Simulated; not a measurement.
# Sb2Na2Ti2O, PBE +U: a self-consistent calculation at fixed positions

Program: an electronic-structure code (development build), plane waves with its own PAW datasets. The cell is strained, with displaced atoms. It was generated, and needn't be a real material.

## Input

Lengths are in Å, energies in eV and positions fractional. Keys for the starting density, mixing and convergence are left out.

```yaml
crystal:
  lattice:
    - [0.02392, 4.331801, -0.075008]
    - [4.228119, 0.02392, -0.012288]
    - [2.150517, 2.327402, -8.33233]
  atoms:
    - { symbol: Sb, position: [0.093157, 0.055974, 0.765542] }
    - { symbol: Sb, position: [0.937191, 0.874245, 0.219214] }
    - { symbol: Na, position: [0.353371, 0.297265, 0.373875] }
    - { symbol: Na, position: [0.6543, 0.693459, 0.639436] }
    - { symbol: Ti, position: [0.473889, 0.016281, 0.015171], spin: -3.0 }
    - { symbol: Ti, position: [0.006609, 0.492488, 0.004736], spin: -3.0 }
    - { symbol: O, position: [0.491129, 0.461962, 0.997115] }
kpoints:
  mp_grid: { grid: [4, 5, 2], shift: [0.0, 0.5, 0.5] }
magnetization:
  spin_polarized: true
scf:
  occupations: { method: gaussian, width: 0.0873 }
  lower_state_search: "off"
hamiltonian:
  pseudopotentials: { kind: paw }
  xc: pbe
  hubbard:
    projectors: all-electron-ortho-atomic
    sites:
      - { species: Ti, l: d, u_eff: 5.69 }
      - { species: O, l: p, u_eff: 0.0 }
    v: [{ species: [Ti, O], l: [d, p], v: 0.29, r_cut: 2.222 }]
basis:
  ecutwfc: 420
```

## Result

- Free energy: -21504.2471 eV per cell, -3072.0353 eV per atom (its zero depends on the PAW datasets)
- Valence electrons: 78
- Spin: collinear
- Total spin moment of the cell: about -2.0 μB

Electrons near each atom are the smooth valence density's integral over a sphere (radii in Å: Sb 1.40, Na 1.40, Ti 1.40, O 0.95). The spheres may overlap, only waves up to 11 Å⁻¹ are summed, and the values aren't ionic charges. The spin moments are the program's own, from other spheres that don't overlap.

| Atom | Electrons | Spin moment, μB |
|---|---|---|
| Sb 1 | 13.28 | 0.16 |
| Sb 2 | 13.45 | 0.07 |
| Na 3 | 8.23 | 0.01 |
| Na 4 | 8.26 | 0.01 |
| Ti 5 | 11.21 | -0.68 |
| Ti 6 | 10.93 | -0.98 |
| O 7 | 5.77 | 0.07 |

Long-wave Fourier components of the smooth valence density, as its integral over the cell times exp(-iG·r), in electrons:

| h k l | d, Å | Re | Im |
|---|---|---|---|
| 0 0 1 | 8.285 | 20.4 | -0.59 |
| 1 0 1 | 4.226 | 5.22 | -2.15 |
| 1 0 0 | 4.153 | 6.05 | -3.81 |
| 0 0 2 | 4.142 | -0.12 | -3.96 |
| 0 1 1 | 4.102 | 1.78 | 0.70 |
| 0 1 0 | 4.091 | 8.54 | 1.39 |
| 1 0 2 | 3.467 | -7.01 | -2.43 |
| 0 1 2 | 3.366 | -3.53 | -8.23 |
| 1 0 -1 | 3.350 | 2.88 | -1.09 |
| 0 1 -1 | 3.348 | 0.18 | -2.16 |
| 1 1 1 | 3.042 | 19.5 | 4.27 |
| 1 -1 0 | 3.008 | 19.8 | -8.35 |
| 1 1 2 | 2.882 | -23.3 | 2.71 |
| 1 -1 1 | 2.846 | -19.5 | -0.37 |

This state isn't known to be the ground state.
